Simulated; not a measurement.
# ZnTm, PBE: a self-consistent calculation at fixed positions

Program: an electronic-structure code (development build), plane waves with its own PAW datasets. The cell matches entry 1539463 of the Crystallography Open Database, at 1.036 times its volume per atom.

## Input

Lengths are in Å, energies in eV and positions fractional. Keys for the starting density, mixing and convergence are left out.

```yaml
crystal:
  lattice:
    - [3.555648, 0.0, 0.0]
    - [0.0, 3.555648, 0.0]
    - [0.0, 0.0, 3.555648]
  atoms:
    - { symbol: Zn, position: [0.5, 0.5, 0.5] }
    - { symbol: Tm, position: [0.0, 0.0, 0.0] }
kpoints:
  mp_grid: { grid: [5, 5, 5], shift: [0.0, 0.0, 0.0] }
magnetization:
  spin_polarized: false
scf:
  occupations: { method: fermi_dirac }
  lower_state_search: "off"
hamiltonian:
  pseudopotentials: { kind: paw }
  xc: pbe
basis:
  ecutwfc: 420
```

## Result

- Free energy: -16231.1912 eV per cell, -8115.5956 eV per atom (its zero depends on the PAW datasets)
- Energy extrapolated to zero smearing: -16231.0136 eV per cell
- Valence electrons: 35
- k-points at the start of the run: 10
- Spin: not polarised

Electrons near each atom are the smooth valence density's integral over a sphere (radii in Å: Zn 1.40, Tm 1.40). The spheres may overlap, only waves up to 11 Å⁻¹ are summed, and the values aren't ionic charges.

| Atom | Electrons |
|---|---|
| Zn 1 | 11.31 |
| Tm 2 | 20.96 |

Long-wave Fourier components of the smooth valence density, as its integral over the cell times exp(-iG·r), in electrons:

| h k l | d, Å | Re | Im |
|---|---|---|---|
| 0 0 1 | 3.556 | 7.99 | 0.00 |
| 0 1 0 | 3.556 | 7.99 | 0.00 |
| 1 0 0 | 3.556 | 7.99 | 0.00 |
| 0 1 1 | 2.514 | 21.6 | 0.00 |
| 0 1 -1 | 2.514 | 21.6 | 0.00 |
| 1 0 1 | 2.514 | 21.6 | 0.00 |
| 1 0 -1 | 2.514 | 21.6 | 0.00 |
| 1 1 0 | 2.514 | 21.6 | 0.00 |
| 1 -1 0 | 2.514 | 21.6 | 0.00 |
| 1 1 1 | 2.053 | 5.60 | 0.00 |
| 1 1 -1 | 2.053 | 5.60 | 0.00 |
| 1 -1 1 | 2.053 | 5.60 | 0.00 |
| 1 -1 -1 | 2.053 | 5.60 | 0.00 |
| 0 0 2 | 1.778 | 16.0 | 0.00 |

This state isn't known to be the ground state.
